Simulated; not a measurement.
# Ho4H8, a composed functional: a self-consistent calculation at fixed positions

Program: an electronic-structure code (development build), plane waves with its own PAW datasets. The cell is a slab in vacuum. It was generated, and needn't be a real material.

## Input

Lengths are in Å, energies in eV and positions fractional. Keys for the starting density, mixing and convergence are left out.

```yaml
crystal:
  lattice:
    - [3.680891, 0.0, 0.0]
    - [-0.002838, -9.390515, 0.0]
    - [0.0, 0.0, 20.50890194]
  atoms:
    - { symbol: Ho, position: [0.257122, 0.140827, 0.51435492] }
    - { symbol: Ho, position: [0.696408, 0.81399, 0.41445417] }
    - { symbol: Ho, position: [0.218524, 0.740175, 0.574655] }
    - { symbol: Ho, position: [0.797102, 0.435796, 0.46292882] }
    - { symbol: H, position: [0.223949, 0.621119, 0.44837975] }
    - { symbol: H, position: [0.786979, 0.124571, 0.44615773] }
    - { symbol: H, position: [0.218741, 0.48453, 0.56986615] }
    - { symbol: H, position: [0.72339, 0.957584, 0.58554583] }
    - { symbol: H, position: [0.298232, 0.899612, 0.49480264] }
    - { symbol: H, position: [0.729802, 0.220926, 0.56556421] }
    - { symbol: H, position: [0.229918, 0.274218, 0.45021591] }
    - { symbol: H, position: [0.762483, 0.705697, 0.51027469] }
kpoints:
  mp_grid: { grid: [5, 2, 1], shift: [0.5, 0.5, 0.0] }
magnetization:
  spin_polarized: false
scf:
  occupations: { method: fermi_dirac }
  lower_state_search: "off"
hamiltonian:
  pseudopotentials: { kind: paw }
  xc: { exchange: { slater: 0.38, rpw86: 0.62 }, correlation: lyp }
efield:
  axis: 3
  dipole_correction: true
basis:
  ecutwfc: 420
```

## Result

- Free energy: -45070.5900 eV per cell, -3755.8825 eV per atom (its zero depends on the PAW datasets)
- Energy extrapolated to zero smearing: -45069.1765 eV per cell
- Valence electrons: 92
- k-points at the start of the run: 5
- Spin: not polarised

Electrons near each atom are the smooth valence density's integral over a sphere (radii in Å: Ho 1.40, H 0.66). The spheres may overlap, only waves up to 11 Å⁻¹ are summed, and the values aren't ionic charges.

| Atom | Electrons |
|---|---|
| Ho 1 | 18.96 |
| Ho 2 | 18.86 |
| Ho 3 | 18.87 |
| Ho 4 | 18.84 |
| H 5 | 0.61 |
| H 6 | 0.62 |
| H 7 | 0.58 |
| H 8 | 0.57 |
| H 9 | 0.67 |
| H 10 | 0.64 |
| H 11 | 0.73 |
| H 12 | 0.68 |

Long-wave Fourier components of the smooth valence density, as the integral over the cell of the density times exp(-iG·r), in electrons:

| h k l | d, Å | Re | Im |
|---|---|---|---|
| 0 0 1 | 20.509 | -84.6 | -3.72 |
| 0 0 2 | 10.255 | 65.0 | 6.12 |
| 0 1 0 | 9.390 | 1.44 | 14.4 |
| 0 1 1 | 8.538 | -0.79 | -9.08 |
| 0 1 -1 | 8.538 | -0.89 | -11.0 |
| 0 1 2 | 6.925 | 0.03 | -4.04 |
| 0 1 -2 | 6.925 | -1.24 | 1.32 |
| 0 0 3 | 6.836 | -39.2 | -6.69 |
| 0 1 3 | 5.527 | -0.18 | 21.3 |
| 0 1 -3 | 5.527 | 4.22 | 10.1 |
| 0 0 4 | 5.127 | 14.0 | 5.75 |
| 0 2 0 | 4.695 | -20.7 | 4.88 |
| 0 2 1 | 4.577 | 28.1 | -6.84 |
| 0 2 -1 | 4.577 | 6.95 | 0.58 |

This state isn't known to be the ground state. Spin polarisation was switched off, and a magnetic state may lie much lower.
